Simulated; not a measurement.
# Zr4C2S2, PBE0: a self-consistent calculation at fixed positions

Program: an electronic-structure code (development build), plane waves with its own PAW datasets. The cell is strained, with displaced atoms. It was generated, and needn't be a real material.

## Input

Lengths are in Å, energies in eV and positions fractional. Keys for the starting density, mixing and convergence are left out.

```yaml
crystal:
  lattice:
    - [1.756385, 2.952424, -0.000638]
    - [-1.749177, 2.948263, 0.031951]
    - [-0.116212, 0.064467, 12.353946]
  atoms:
    - { symbol: Zr, position: [0.296573, 0.341695, 0.086303] }
    - { symbol: Zr, position: [0.710317, 0.685613, 0.589848] }
    - { symbol: Zr, position: [0.36808, 0.280725, 0.404694] }
    - { symbol: Zr, position: [0.605174, 0.684912, 0.90537] }
    - { symbol: C, position: [0.038363, 0.962297, 0.003341] }
    - { symbol: C, position: [0.00027, 0.920272, 0.501117] }
    - { symbol: S, position: [0.659195, 0.66712, 0.260585] }
    - { symbol: S, position: [0.347291, 0.393478, 0.735526] }
kpoints:
  mp_grid: { grid: [4, 4, 1], shift: [0, 0, 0] }
magnetization:
  spin_polarized: false
scf:
  occupations: { method: cold, width: 0.0295 }
hamiltonian:
  pseudopotentials: { kind: paw }
  xc: pbe0
basis:
  ecutwfc: 420
```

## Result

The hybrid ran on the mesh above. Its free energy and density were then corrected to a 6×6×2 mesh, by adding the change that a PBE run showed between the two meshes.

- Free energy: -19059.7282 eV per cell, -2382.4660 eV per atom (its zero depends on the PAW datasets)
- Valence electrons: 68
- k-points at the start of the run: 10
- Spin: not polarised

Electrons near each atom are the smooth valence density's integral over a sphere (radii in Å: Zr 1.40, C 1.06, S 1.32). The spheres may overlap, only waves up to 11 Å⁻¹ are summed, and the values aren't ionic charges.

| Atom | Electrons |
|---|---|
| Zr 1 | 10.27 |
| Zr 2 | 10.51 |
| Zr 3 | 10.21 |
| Zr 4 | 10.19 |
| C 5 | 4.03 |
| C 6 | 4.10 |
| S 7 | 5.47 |
| S 8 | 5.49 |

Long-wave Fourier components of the smooth valence density, as the integral over the cell of the density times exp(-iG·r), in electrons:

| h k l | d, Å | Re | Im |
|---|---|---|---|
| 0 0 1 | 12.352 | -0.74 | 0.12 |
| 0 0 2 | 6.176 | 13.6 | 0.26 |
| 0 0 3 | 4.117 | 2.58 | -0.05 |
| 0 0 4 | 3.088 | -5.49 | -1.45 |
| 1 0 0 | 3.017 | -9.96 | -1.18 |
| 0 1 0 | 3.010 | -7.87 | 2.57 |
| 1 1 0 | 2.950 | -9.94 | 1.42 |
| 0 1 1 | 2.939 | -8.89 | -1.26 |
| 1 0 -1 | 2.938 | 5.29 | -3.21 |
| 1 0 1 | 2.924 | -6.57 | -3.94 |
| 0 1 -1 | 2.910 | 6.29 | 0.81 |
| 1 1 1 | 2.876 | 7.60 | -1.35 |
| 1 1 -1 | 2.863 | -2.29 | -4.41 |
| 0 1 2 | 2.729 | 3.89 | 2.58 |

This state isn't known to be the ground state.
